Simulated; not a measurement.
# Co2, LDA: a self-consistent calculation at fixed positions

Program: an electronic-structure code (development build), plane waves with its own PAW datasets. The cell is a known structure type with other elements put in, then strained and with its atoms displaced. It was generated, and needn't be a real material.

## Input

Lengths are in Å, energies in eV and positions fractional. Keys for the starting density, mixing and convergence are left out.

```yaml
crystal:
  lattice:
    - [1.252055, 2.155419, 0.00943]
    - [-1.248798, 2.153538, 0.036846]
    - [-0.043385, 0.04228, 3.968833]
  atoms:
    - { symbol: Co, position: [0.330556, 0.359786, 0.200683] }
    - { symbol: Co, position: [0.627361, 0.637987, 0.64911] }
kpoints:
  mp_grid: { grid: [8, 8, 5], shift: [0.5, 0.0, 0.5] }
magnetization:
  spin_polarized: false
scf:
  occupations: { method: fermi_dirac }
  lower_state_search: "off"
hamiltonian:
  pseudopotentials: { kind: paw }
  xc: lda
basis:
  ecutwfc: 420
```

## Result

- Free energy: -10124.9900 eV per cell, -5062.4950 eV per atom (its zero depends on the PAW datasets)
- Energy extrapolated to zero smearing: -10124.9026 eV per cell
- Valence electrons: 34
- k-points at the start of the run: 160
- Spin: not polarised

Electrons near each atom are the smooth valence density's integral over a sphere (radii in Å: Co 1.39). The spheres may overlap, only waves up to 11 Å⁻¹ are summed, and the values aren't ionic charges.

| Atom | Electrons |
|---|---|
| Co 1 | 17.18 |
| Co 2 | 17.18 |

Long-wave Fourier components of the smooth valence density, as its integral over the cell times exp(-iG·r), in electrons:

| h k l | d, Å | Re | Im |
|---|---|---|---|
| 0 0 1 | 3.967 | -4.09 | -2.08 |
| 1 0 0 | 2.164 | -12.0 | -1.60 |
| 0 1 0 | 2.161 | -13.0 | -0.09 |
| 1 1 0 | 2.154 | -4.67 | -0.65 |
| 0 0 2 | 1.984 | -10.5 | -14.5 |
| 0 1 1 | 1.922 | -10.6 | -5.52 |
| 1 1 1 | 1.910 | 14.9 | 10.4 |
| 1 0 -1 | 1.907 | 15.3 | -5.40 |
| 1 0 1 | 1.893 | -10.4 | -7.15 |
| 1 1 -1 | 1.876 | -15.6 | 5.40 |
| 0 1 -1 | 1.874 | 13.8 | -6.92 |
| 0 1 2 | 1.483 | 6.89 | 9.66 |
| 1 1 2 | 1.475 | -0.56 | -1.06 |
| 1 0 -2 | 1.468 | 2.91 | -3.06 |

This state isn't known to be the ground state.
